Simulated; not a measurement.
# C2Mg4N6, a composed functional: a self-consistent calculation at fixed positions

Program: an electronic-structure code (development build), plane waves with its own PAW datasets. The cell is a known structure type with other elements put in, at an estimated volume. It was generated, and needn't be a real material.

## Input

Lengths are in Å, energies in eV and positions fractional. Keys for the starting density, mixing and convergence are left out.

```yaml
crystal:
  lattice:
    - [4.692501, 2.709524, 0.0]
    - [4.692501, -2.709524, 0.0]
    - [0.0, 0.0, -4.561232]
  atoms:
    - { symbol: C, position: [0.366, 0.634, 0.0] }
    - { symbol: C, position: [0.634, 0.366, 0.5] }
    - { symbol: Mg, position: [0.986, 0.348, 0.062] }
    - { symbol: Mg, position: [0.014, 0.652, 0.562] }
    - { symbol: Mg, position: [0.652, 0.014, 0.062] }
    - { symbol: Mg, position: [0.348, 0.986, 0.562] }
    - { symbol: "N", position: [0.324, 0.676, 0.616] }
    - { symbol: "N", position: [0.676, 0.324, 0.116] }
    - { symbol: "N", position: [0.903, 0.397, 0.594] }
    - { symbol: "N", position: [0.097, 0.603, 0.094] }
    - { symbol: "N", position: [0.603, 0.097, 0.594] }
    - { symbol: "N", position: [0.397, 0.903, 0.094] }
kpoints:
  mp_grid: { grid: [4, 4, 4], shift: [0.0, 0.0, 0.5] }
magnetization:
  spin_polarized: false
scf:
  occupations: { method: gaussian, width: 0.2047 }
  lower_state_search: "off"
hamiltonian:
  pseudopotentials: { kind: paw }
  xc:
    exchange: { pbe: { weight: 1.0, kappa: 1.272, mu: 0.2443 } }
    correlation: lda
basis:
  ecutwfc: 420
```

## Result

- Free energy: -10637.5117 eV per cell, -886.4593 eV per atom (its zero depends on the PAW datasets)
- Energy extrapolated to zero smearing: -10637.4395 eV per cell
- Valence electrons: 78
- k-points at the start of the run: 14
- Spin: not polarised

Electrons near each atom are the smooth valence density's integral over a sphere (radii in Å: C 1.06, Mg 1.40, N 1.02). The spheres may overlap, only waves up to 11 Å⁻¹ are summed, and the values aren't ionic charges.

| Atom | Electrons |
|---|---|
| C 1 | 3.82 |
| C 2 | 3.82 |
| Mg 3 | 10.47 |
| Mg 4 | 10.47 |
| Mg 5 | 10.47 |
| Mg 6 | 10.47 |
| N 7 | 5.05 |
| N 8 | 5.05 |
| N 9 | 5.02 |
| N 10 | 5.02 |
| N 11 | 5.02 |
| N 12 | 5.02 |

Long-wave Fourier components of the smooth valence density, as its integral over the cell times exp(-iG·r), in electrons:

| h k l | d, Å | Re | Im |
|---|---|---|---|
| 0 1 0 | 4.693 | -0.68 | 0.00 |
| 1 0 0 | 4.693 | -0.68 | 0.00 |
| 1 1 0 | 4.692 | -7.69 | 0.00 |
| 0 1 1 | 3.271 | -4.59 | -6.71 |
| 0 1 -1 | 3.271 | 4.59 | -6.71 |
| 1 0 1 | 3.271 | 4.59 | 6.71 |
| 1 0 -1 | 3.271 | -4.59 | 6.71 |
| 1 -1 0 | 2.709 | -35.0 | 0.00 |
| 1 2 0 | 2.709 | -17.0 | 0.00 |
| 2 1 0 | 2.709 | -17.0 | 0.00 |
| 0 2 0 | 2.346 | 8.12 | 0.00 |
| 2 0 0 | 2.346 | 8.12 | 0.00 |
| 2 2 0 | 2.346 | -12.9 | 0.00 |
| 1 -1 1 | 2.329 | 4.19 | 17.3 |

This state isn't known to be the ground state.
